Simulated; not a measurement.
# GdS2K, a composed functional: a self-consistent calculation at fixed positions

Program: an electronic-structure code (development build), plane waves with its own PAW datasets. The cell is a known structure type with other elements put in, at an estimated volume. It was generated, and needn't be a real material.

## Input

Lengths are in Å, energies in eV and positions fractional. Keys for the starting density, mixing and convergence are left out.

```yaml
crystal:
  lattice:
    - [1.999856, 3.463848, 0.0]
    - [-1.999856, 3.463848, 0.0]
    - [0.0, -2.309232, 7.544338]
  atoms:
    - { symbol: Gd, position: [0.5, 0.5, 0.5] }
    - { symbol: S, position: [0.2309, 0.2309, 0.6927] }
    - { symbol: S, position: [0.7691, 0.7691, 0.3073] }
    - { symbol: K, position: [0.0, 0.0, 0.0] }
kpoints:
  mp_grid: { grid: [5, 5, 3], shift: [0.0, 0.0, 0.0] }
magnetization:
  spin_polarized: false
scf:
  occupations: { method: fermi_dirac, width: 0.015 }
  lower_state_search: "off"
hamiltonian:
  pseudopotentials: { kind: paw }
  xc: { exchange: rpw86, correlation: lda }
basis:
  ecutwfc: 420
```

## Result

- Free energy: -12912.9655 eV per cell, -3228.2414 eV per atom (its zero depends on the PAW datasets)
- Energy extrapolated to zero smearing: -12912.9635 eV per cell
- Valence electrons: 39
- k-points at the start of the run: 24
- Spin: not polarised

Electrons near each atom are the smooth valence density's integral over a sphere (radii in Å: Gd 1.40, S 1.32, K 1.40). The spheres may overlap, only waves up to 11 Å⁻¹ are summed, and the values aren't ionic charges.

| Atom | Electrons |
|---|---|
| Gd 1 | 15.86 |
| S 2 | 5.46 |
| S 3 | 5.46 |
| K 4 | 7.84 |

Long-wave Fourier components of the smooth valence density, as its integral over the cell times exp(-iG·r), in electrons:

| h k l | d, Å | Re | Im |
|---|---|---|---|
| 0 0 1 | 7.544 | -12.0 | 0.00 |
| 0 0 2 | 3.772 | 12.7 | 0.00 |
| 1 1 -1 | 3.424 | -5.16 | 0.00 |
| 0 1 0 | 3.424 | -5.16 | 0.00 |
| 1 0 0 | 3.424 | -5.16 | 0.00 |
| 1 1 0 | 3.312 | 10.6 | 0.00 |
| 0 1 -1 | 3.312 | 10.6 | 0.00 |
| 1 0 -1 | 3.312 | 10.6 | 0.00 |
| 0 1 1 | 2.954 | 20.2 | 0.00 |
| 1 1 -2 | 2.954 | 20.2 | 0.00 |
| 1 0 1 | 2.954 | 20.2 | 0.00 |
| 0 1 -2 | 2.751 | -2.45 | 0.00 |
| 1 0 -2 | 2.751 | -2.45 | 0.00 |
| 1 1 1 | 2.751 | -2.45 | 0.00 |

This state isn't known to be the ground state.
